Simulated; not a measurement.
# Tl2P3Br2O5, a composed functional: a self-consistent calculation at fixed positions

Program: an electronic-structure code (development build), plane waves with its own PAW datasets. The cell is a known structure type with other elements put in, then strained and with its atoms displaced. It was generated, and needn't be a real material.

## Input

Lengths are in Å, energies in eV and positions fractional. Keys for the starting density, mixing and convergence are left out.

```yaml
crystal:
  lattice:
    - [0.136066, 4.072253, -0.070243]
    - [4.005032, 0.136066, 0.016566]
    - [2.022247, 2.308976, -11.578349]
  atoms:
    - { symbol: Tl, position: [0.585332, 0.590191, 0.831985] }
    - { symbol: Tl, position: [0.407883, 0.413142, 0.166319] }
    - { symbol: P, position: [0.999272, 0.005615, 0.999266] }
    - { symbol: P, position: [0.165391, 0.166865, 0.670588] }
    - { symbol: P, position: [0.842093, 0.826973, 0.328959] }
    - { symbol: Br, position: [0.710101, 0.707566, 0.579412] }
    - { symbol: Br, position: [0.297538, 0.287877, 0.419821] }
    - { symbol: O, position: [0.49271, 0.506837, 0.999094] }
    - { symbol: O, position: [0.591243, 0.084641, 0.818096] }
    - { symbol: O, position: [0.086984, 0.598362, 0.818561] }
    - { symbol: O, position: [0.406802, 0.906832, 0.181496] }
    - { symbol: O, position: [0.911747, 0.399708, 0.181421] }
kpoints:
  mp_grid: { grid: [5, 5, 2], shift: [0.0, 0.5, 0.0] }
magnetization:
  spin_polarized: false
scf:
  occupations: { method: cold, width: 0.0157 }
  lower_state_search: "off"
hamiltonian:
  pseudopotentials: { kind: paw }
  xc: { exchange: { rpw86: 0.13, rpbe: 0.87 }, correlation: pbesol }
basis:
  ecutwfc: 420
```

## Result

- Free energy: -33688.8126 eV per cell, -2807.4011 eV per atom (its zero depends on the PAW datasets)
- Energy extrapolated to zero smearing: -33688.8128 eV per cell
- Valence electrons: 85
- k-points at the start of the run: 26
- Spin: not polarised

Electrons near each atom are the smooth valence density's integral over a sphere (radii in Å: Tl 1.40, P 1.39, Br 1.40, O 0.95). The spheres may overlap, only waves up to 11 Å⁻¹ are summed, and the values aren't ionic charges.

| Atom | Electrons |
|---|---|
| Tl 1 | 12.08 |
| Tl 2 | 12.07 |
| P 3 | 3.60 |
| P 4 | 3.71 |
| P 5 | 3.71 |
| Br 6 | 6.00 |
| Br 7 | 6.00 |
| O 8 | 5.74 |
| O 9 | 5.64 |
| O 10 | 5.60 |
| O 11 | 5.64 |
| O 12 | 5.61 |

Long-wave Fourier components of the smooth valence density, as its integral over the cell times exp(-iG·r), in electrons:

| h k l | d, Å | Re | Im |
|---|---|---|---|
| 0 0 1 | 11.546 | 16.7 | 0.09 |
| 0 0 2 | 5.773 | -14.1 | -0.02 |
| 1 0 1 | 4.026 | -17.5 | -0.69 |
| 1 0 0 | 3.978 | -16.8 | -0.56 |
| 0 1 0 | 3.946 | -16.5 | 0.48 |
| 0 1 1 | 3.933 | -17.5 | 0.39 |
| 0 0 3 | 3.849 | -24.4 | -0.17 |
| 1 0 2 | 3.647 | -2.85 | -0.27 |
| 0 1 -1 | 3.563 | -0.88 | 0.10 |
| 1 0 -1 | 3.542 | -1.05 | -0.21 |
| 0 1 2 | 3.534 | -3.14 | 0.06 |
| 1 0 3 | 3.106 | 5.15 | 0.31 |
| 0 1 -2 | 3.038 | 5.64 | -0.27 |
| 0 1 3 | 3.008 | 4.65 | -0.14 |

This state isn't known to be the ground state.
